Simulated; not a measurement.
# CeTe3, PBE: a self-consistent calculation at fixed positions

Program: an electronic-structure code (development build), plane waves with its own PAW datasets. The cell is a known structure type with other elements put in, then strained and with its atoms displaced. It was generated, and needn't be a real material.

## Input

Lengths are in Å, energies in eV and positions fractional. Keys for the starting density, mixing and convergence are left out.

```yaml
crystal:
  lattice:
    - [5.174085, 0.045596, 0.010459]
    - [0.045596, 5.163759, 0.004526]
    - [0.010459, 0.004526, 5.105358]
  atoms:
    - { symbol: Ce, position: [0.014976, 0.000561, 0.989488] }
    - { symbol: Te, position: [0.006482, 0.501308, 0.503801] }
    - { symbol: Te, position: [0.482501, 0.002269, 0.493178] }
    - { symbol: Te, position: [0.512406, 0.505179, 0.009859] }
kpoints:
  mp_grid: { grid: [4, 4, 4], shift: [0.5, 0.0, 0.5] }
magnetization:
  spin_polarized: true
scf:
  occupations: { method: methfessel_paxton, width: 0.0182 }
hamiltonian:
  pseudopotentials: { kind: paw }
  xc: pbe
basis:
  ecutwfc: 420
```

## Result

- Free energy: -27517.5045 eV per cell, -6879.3761 eV per atom (its zero depends on the PAW datasets)
- Energy extrapolated to zero smearing: -27517.5046 eV per cell
- Valence electrons: 60
- k-points at the start of the run: 32
- Spin: collinear
- Total spin moment of the cell: about 1.0 μB

Electrons near each atom are the smooth valence density's integral over a sphere (radii in Å: Ce 1.40, Te 1.40). The spheres may overlap, only waves up to 11 Å⁻¹ are summed, and the values aren't ionic charges. The spin moments are the program's own, from other spheres that don't overlap.

| Atom | Electrons | Spin moment, μB |
|---|---|---|
| Ce 1 | 9.18 | 1.04 |
| Te 2 | 13.97 | -0.04 |
| Te 3 | 13.96 | -0.01 |
| Te 4 | 13.96 | -0.02 |

Long-wave Fourier components of the smooth valence density, as its integral over the cell times exp(-iG·r), in electrons:

| h k l | d, Å | Re | Im |
|---|---|---|---|
| 1 0 0 | 5.173 | -4.75 | -1.74 |
| 0 1 0 | 5.163 | -4.84 | 0.32 |
| 0 0 1 | 5.105 | -4.87 | -0.49 |
| 1 1 0 | 3.687 | -4.97 | -2.34 |
| 1 0 1 | 3.641 | -4.95 | 3.70 |
| 0 1 1 | 3.633 | -4.91 | 0.75 |
| 0 1 -1 | 3.627 | -4.94 | 0.06 |
| 1 0 -1 | 3.627 | -5.06 | 0.11 |
| 1 -1 0 | 3.623 | -4.92 | -2.06 |
| 1 1 1 | 2.995 | 32.3 | -1.14 |
| 1 1 -1 | 2.983 | 32.4 | -0.95 |
| 1 -1 1 | 2.957 | 32.0 | -0.08 |
| 1 -1 -1 | 2.952 | 32.0 | 0.11 |
| 2 0 0 | 2.587 | 27.4 | -0.82 |

This state isn't known to be the ground state. An open f shell has many self-consistent states, and a run often ends in a higher one.
